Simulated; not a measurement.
# Ni2Sn3Ru4MnCo2, r2SCAN: a self-consistent calculation at fixed positions

Program: an electronic-structure code (development build), plane waves with its own PAW datasets. The cell is a stack of two films. It was generated, and needn't be a real material.

## Input

Lengths are in Å, energies in eV and positions fractional. Keys for the starting density, mixing and convergence are left out.

```yaml
crystal:
  lattice:
    - [4.359505, 0.021139, 0.048912]
    - [-0.029895, -6.253873, 0.015226]
    - [0.078639, -0.01731, 7.140627]
  atoms:
    - { symbol: Ni, position: [0.483374, 0.515634, 0.176448] }
    - { symbol: Ni, position: [0.964387, 0.04993, 0.480987] }
    - { symbol: Sn, position: [0.471404, 0.069665, 0.175843] }
    - { symbol: Sn, position: [0.001198, 0.533235, 0.468255] }
    - { symbol: Ru, position: [0.995765, 0.799937, 0.165355] }
    - { symbol: Ru, position: [0.45974, 0.285346, 0.512188] }
    - { symbol: Ru, position: [0.060507, 0.282549, 0.123969] }
    - { symbol: Ru, position: [0.507737, 0.792157, 0.45091] }
    - { symbol: Sn, position: [0.863083, 0.647655, 0.837893] }
    - { symbol: Mn, position: [0.924669, 0.122355, 0.848512] }
    - { symbol: Co, position: [0.345412, 0.386484, 0.822835] }
    - { symbol: Co, position: [0.343943, 0.882008, 0.830283] }
kpoints:
  mp_grid: { grid: [4, 3, 3], shift: [0.0, 0.0, 0.0] }
magnetization:
  spin_polarized: false
scf:
  occupations: { method: tetrahedron }
  lower_state_search: "off"
hamiltonian:
  pseudopotentials: { kind: paw }
  xc: r2scan
basis:
  ecutwfc: 500
```

## Result

- Free energy: -67527.3275 eV per cell, -5627.2773 eV per atom (its zero depends on the PAW datasets)
- Valence electrons: 191
- k-points at the start of the run: 19
- Spin: not polarised

Electrons near each atom are the smooth valence density's integral over a sphere (radii in Å: Ni 1.38, Sn 1.40, Ru 1.40, Mn 1.40, Co 1.39). The spheres may overlap, only waves up to 11 Å⁻¹ are summed, and the values aren't ionic charges.

| Atom | Electrons |
|---|---|
| Ni 1 | 17.62 |
| Ni 2 | 17.51 |
| Sn 3 | 12.69 |
| Sn 4 | 12.49 |
| Ru 5 | 15.08 |
| Ru 6 | 15.09 |
| Ru 7 | 15.45 |
| Ru 8 | 15.05 |
| Sn 9 | 12.41 |
| Mn 10 | 14.49 |
| Co 11 | 16.69 |
| Co 12 | 16.52 |

Long-wave Fourier components of the smooth valence density, as its integral over the cell times exp(-iG·r), in electrons:

| h k l | d, Å | Re | Im |
|---|---|---|---|
| 0 0 1 | 7.139 | 2.88 | -6.59 |
| 0 1 0 | 6.254 | 2.77 | -6.13 |
| 0 1 1 | 4.716 | -1.90 | 3.43 |
| 0 1 -1 | 4.692 | -8.57 | -5.04 |
| 1 0 0 | 4.359 | 0.90 | -17.6 |
| 1 0 1 | 3.757 | 7.79 | -5.61 |
| 1 0 -1 | 3.684 | -2.41 | -12.4 |
| 1 -1 0 | 3.592 | 24.4 | 6.58 |
| 0 0 2 | 3.570 | -0.22 | 13.3 |
| 1 1 0 | 3.560 | 6.54 | 2.42 |
| 1 -1 1 | 3.229 | 1.83 | -7.56 |
| 1 1 1 | 3.213 | 2.18 | -4.82 |
| 1 -1 -1 | 3.189 | 2.52 | 1.23 |
| 1 1 -1 | 3.159 | -3.31 | -2.30 |

This state isn't known to be the ground state.
